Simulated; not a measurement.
# Br6Ti2, a composed functional: a self-consistent calculation at fixed positions

Program: an electronic-structure code (development build), plane waves with its own PAW datasets. The cell matches entry 1535636 of the Crystallography Open Database, at 1.022 times its volume per atom.

## Input

Lengths are in Å, energies in eV and positions fractional. Keys for the starting density, mixing and convergence are left out.

```yaml
crystal:
  lattice:
    - [3.26213374, 1.88339629, 6.25502814]
    - [-3.26213374, 1.88339629, 6.25502814]
    - [0.0, -3.76679258, 6.25502814]
  atoms:
    - { symbol: Br, position: [0.7321, 0.4279, 0.0791] }
    - { symbol: Br, position: [0.0791, 0.7321, 0.4279] }
    - { symbol: Br, position: [0.4279, 0.0791, 0.7321] }
    - { symbol: Br, position: [0.2679, 0.5721, 0.9209] }
    - { symbol: Br, position: [0.9209, 0.2679, 0.5721] }
    - { symbol: Br, position: [0.5721, 0.9209, 0.2679] }
    - { symbol: Ti, position: [0.3336, 0.3336, 0.3336] }
    - { symbol: Ti, position: [0.6664, 0.6664, 0.6664] }
kpoints:
  mp_grid: { grid: [4, 4, 4], shift: [0.5, 0.5, 0.5] }
magnetization:
  spin_polarized: false
scf:
  occupations: { method: fermi_dirac, width: 0.024 }
  lower_state_search: "off"
hamiltonian:
  pseudopotentials: { kind: paw }
  xc:
    exchange: { pbe: { weight: 1.0, kappa: 0.524, mu: 0.1775 } }
    correlation: pbe
basis:
  ecutwfc: 420
```

## Result

- Free energy: -21514.8971 eV per cell, -2689.3621 eV per atom (its zero depends on the PAW datasets)
- Energy extrapolated to zero smearing: -21514.8792 eV per cell
- Valence electrons: 66
- k-points at the start of the run: 12
- Spin: not polarised

Electrons near each atom are the smooth valence density's integral over a sphere (radii in Å: Br 1.40, Ti 1.40). The spheres may overlap, only waves up to 11 Å⁻¹ are summed, and the values aren't ionic charges.

| Atom | Electrons |
|---|---|
| Br 1 | 6.07 |
| Br 2 | 6.07 |
| Br 3 | 6.07 |
| Br 4 | 6.07 |
| Br 5 | 6.07 |
| Br 6 | 6.07 |
| Ti 7 | 10.74 |
| Ti 8 | 10.74 |

Long-wave Fourier components of the smooth valence density, as its integral over the cell times exp(-iG·r), in electrons:

| h k l | d, Å | Re | Im |
|---|---|---|---|
| 1 1 1 | 6.255 | 23.0 | 0.00 |
| 1 0 0 | 5.410 | -11.3 | 0.00 |
| 0 0 1 | 5.410 | -11.3 | 0.00 |
| 0 1 0 | 5.410 | -11.3 | 0.00 |
| 1 0 1 | 4.840 | -10.2 | 0.00 |
| 0 1 1 | 4.840 | -10.2 | 0.00 |
| 1 1 0 | 4.840 | -10.2 | 0.00 |
| 1 1 2 | 3.609 | -7.67 | 0.00 |
| 2 1 1 | 3.609 | -7.67 | 0.00 |
| 1 2 1 | 3.609 | -7.67 | 0.00 |
| 1 -1 0 | 3.262 | 5.62 | 0.00 |
| 1 0 -1 | 3.262 | 5.62 | 0.00 |
| 0 1 -1 | 3.262 | 5.62 | 0.00 |
| 2 2 2 | 3.127 | -3.26 | 0.00 |

This state isn't known to be the ground state.
